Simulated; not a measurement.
# Si4Lu2Rh4, r2SCAN: a self-consistent calculation at fixed positions

Program: an electronic-structure code (development build), plane waves with its own PAW datasets. The cell is a slab in vacuum. It was generated, and needn't be a real material.

## Input

Lengths are in Å, energies in eV and positions fractional. Keys for the starting density, mixing and convergence are left out.

```yaml
crystal:
  lattice:
    - [8.104333, 0.0, 0.0]
    - [-0.99396, 3.897496, 0.0]
    - [0.0, 0.0, 13.468777]
  atoms:
    - { symbol: Si, position: [0.987845, 0.4328, 0.133699] }
    - { symbol: Si, position: [0.584077, 0.299776, 0.325198] }
    - { symbol: Si, position: [0.351027, 0.172658, 0.159867] }
    - { symbol: Si, position: [0.762336, 0.377646, 0.003759] }
    - { symbol: Lu, position: [0.648669, 0.772857, 0.15983] }
    - { symbol: Lu, position: [0.290345, 0.618672, 0.348814] }
    - { symbol: Rh, position: [0.247958, 0.743295, 0.08749] }
    - { symbol: Rh, position: [0.893503, 0.416268, 0.281188] }
    - { symbol: Rh, position: [0.646015, 0.876292, 0.379651] }
    - { symbol: Rh, position: [0.044186, 0.991946, 0.204056] }
kpoints:
  mp_grid: { grid: [3, 5, 1], shift: [0.0, 0.0, 0.0] }
magnetization:
  spin_polarized: false
scf:
  occupations: { method: fermi_dirac }
  lower_state_search: "off"
hamiltonian:
  pseudopotentials: { kind: paw }
  xc: r2scan
basis:
  ecutwfc: 500
```

## Result

- Free energy: -57701.7568 eV per cell, -5770.1757 eV per atom (its zero depends on the PAW datasets)
- Energy extrapolated to zero smearing: -57701.6434 eV per cell
- Valence electrons: 134
- k-points at the start of the run: 8
- Spin: not polarised

Electrons near each atom are the smooth valence density's integral over a sphere (radii in Å: Si 1.40, Lu 1.40, Rh 1.40). The spheres may overlap, only waves up to 11 Å⁻¹ are summed, and the values aren't ionic charges.

| Atom | Electrons |
|---|---|
| Si 1 | 4.46 |
| Si 2 | 4.12 |
| Si 3 | 4.06 |
| Si 4 | 2.88 |
| Lu 5 | 22.77 |
| Lu 6 | 22.64 |
| Rh 7 | 16.59 |
| Rh 8 | 16.52 |
| Rh 9 | 16.53 |
| Rh 10 | 16.67 |

Long-wave Fourier components of the smooth valence density, as its integral over the cell times exp(-iG·r), in electrons:

| h k l | d, Å | Re | Im |
|---|---|---|---|
| 0 0 1 | 13.469 | 9.15 | -102 |
| 1 0 0 | 7.853 | -2.74 | 1.22 |
| 1 0 1 | 6.784 | 10.3 | -3.49 |
| 1 0 -1 | 6.784 | 4.79 | 0.67 |
| 0 0 2 | 6.734 | -36.9 | -3.49 |
| 1 0 2 | 5.112 | -10.9 | -17.3 |
| 1 0 -2 | 5.112 | -16.1 | 0.12 |
| 0 0 3 | 4.490 | 4.60 | -13.7 |
| 2 0 0 | 3.926 | -24.2 | -15.5 |
| 1 0 3 | 3.898 | -16.8 | 9.14 |
| 1 0 -3 | 3.898 | 8.88 | -38.7 |
| 0 1 0 | 3.897 | -3.71 | 42.8 |
| 1 -1 0 | 3.896 | -9.69 | 33.7 |
| 2 0 1 | 3.770 | -11.3 | 3.45 |

This state isn't known to be the ground state.
